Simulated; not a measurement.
# Mg2Cu4Sn2S8, PBEsol: a self-consistent calculation at fixed positions

Program: an electronic-structure code (development build), plane waves with its own PAW datasets. The cell is a known structure type with other elements put in, then strained and with its atoms displaced. It was generated, and needn't be a real material.

## Input

Lengths are in Å, energies in eV and positions fractional. Keys for the starting density, mixing and convergence are left out.

```yaml
crystal:
  lattice:
    - [7.6466, 0.030476, 0.03311]
    - [0.025995, 6.627694, 0.062993]
    - [0.026985, 0.060189, 6.309982]
  atoms:
    - { symbol: Mg, position: [0.971102, 0.653408, 0.470004] }
    - { symbol: Mg, position: [0.486592, 0.341324, 0.966429] }
    - { symbol: Cu, position: [0.246719, 0.202644, 0.438718] }
    - { symbol: Cu, position: [0.238549, 0.830052, 0.004997] }
    - { symbol: Cu, position: [0.778649, 0.151049, 0.483926] }
    - { symbol: Cu, position: [0.740063, 0.829037, 0.962962] }
    - { symbol: Sn, position: [0.9861, 0.341532, 0.997568] }
    - { symbol: Sn, position: [0.482404, 0.669793, 0.495326] }
    - { symbol: S, position: [0.217162, 0.214755, 0.113759] }
    - { symbol: S, position: [0.258991, 0.811332, 0.65334] }
    - { symbol: S, position: [0.7629, 0.168357, 0.123819] }
    - { symbol: S, position: [0.750509, 0.811838, 0.60793] }
    - { symbol: S, position: [0.97341, 0.304988, 0.637106] }
    - { symbol: S, position: [0.517361, 0.668378, 0.134753] }
    - { symbol: S, position: [0.975715, 0.653092, 0.097853] }
    - { symbol: S, position: [0.496266, 0.362246, 0.651794] }
kpoints:
  mp_grid: { grid: [3, 3, 3], shift: [0.0, 0.0, 0.0] }
magnetization:
  spin_polarized: false
scf:
  occupations: { method: fermi_dirac }
  lower_state_search: "off"
hamiltonian:
  pseudopotentials: { kind: paw }
  xc: pbesol
basis:
  ecutwfc: 420
```

## Result

- Free energy: -49161.7348 eV per cell, -3072.6084 eV per atom (its zero depends on the PAW datasets)
- Energy extrapolated to zero smearing: -49161.7345 eV per cell
- Valence electrons: 172
- k-points at the start of the run: 14
- Spin: not polarised

Electrons near each atom are the smooth valence density's integral over a sphere (radii in Å: Mg 1.40, Cu 1.40, Sn 1.40, S 1.32). The spheres may overlap, only waves up to 11 Å⁻¹ are summed, and the values aren't ionic charges.

| Atom | Electrons |
|---|---|
| Mg 1 | 9.28 |
| Mg 2 | 9.57 |
| Cu 3 | 18.54 |
| Cu 4 | 18.47 |
| Cu 5 | 18.79 |
| Cu 6 | 18.73 |
| Sn 7 | 13.15 |
| Sn 8 | 12.79 |
| S 9 | 5.86 |
| S 10 | 5.52 |
| S 11 | 5.57 |
| S 12 | 5.58 |
| S 13 | 5.65 |
| S 14 | 5.51 |
| S 15 | 5.66 |
| S 16 | 5.63 |

Long-wave Fourier components of the smooth valence density, as its integral over the cell times exp(-iG·r), in electrons:

| h k l | d, Å | Re | Im |
|---|---|---|---|
| 1 0 0 | 7.646 | 4.82 | 2.59 |
| 0 1 0 | 6.627 | 7.20 | -0.02 |
| 0 0 1 | 6.309 | 2.69 | -3.10 |
| 1 1 0 | 5.027 | -0.93 | -5.37 |
| 1 -1 0 | 4.989 | 5.97 | 14.8 |
| 1 0 1 | 4.887 | -3.62 | -6.12 |
| 1 0 -1 | 4.846 | 11.0 | 2.15 |
| 0 1 1 | 4.613 | -7.39 | 23.1 |
| 0 1 -1 | 4.527 | 8.02 | 25.9 |
| 1 1 1 | 3.970 | -6.13 | 3.16 |
| 1 -1 -1 | 3.930 | -4.62 | -7.62 |
| 1 -1 1 | 3.897 | -6.41 | -9.11 |
| 1 1 -1 | 3.894 | 1.18 | -5.49 |
| 2 0 0 | 3.823 | -28.9 | 9.84 |

This state isn't known to be the ground state.
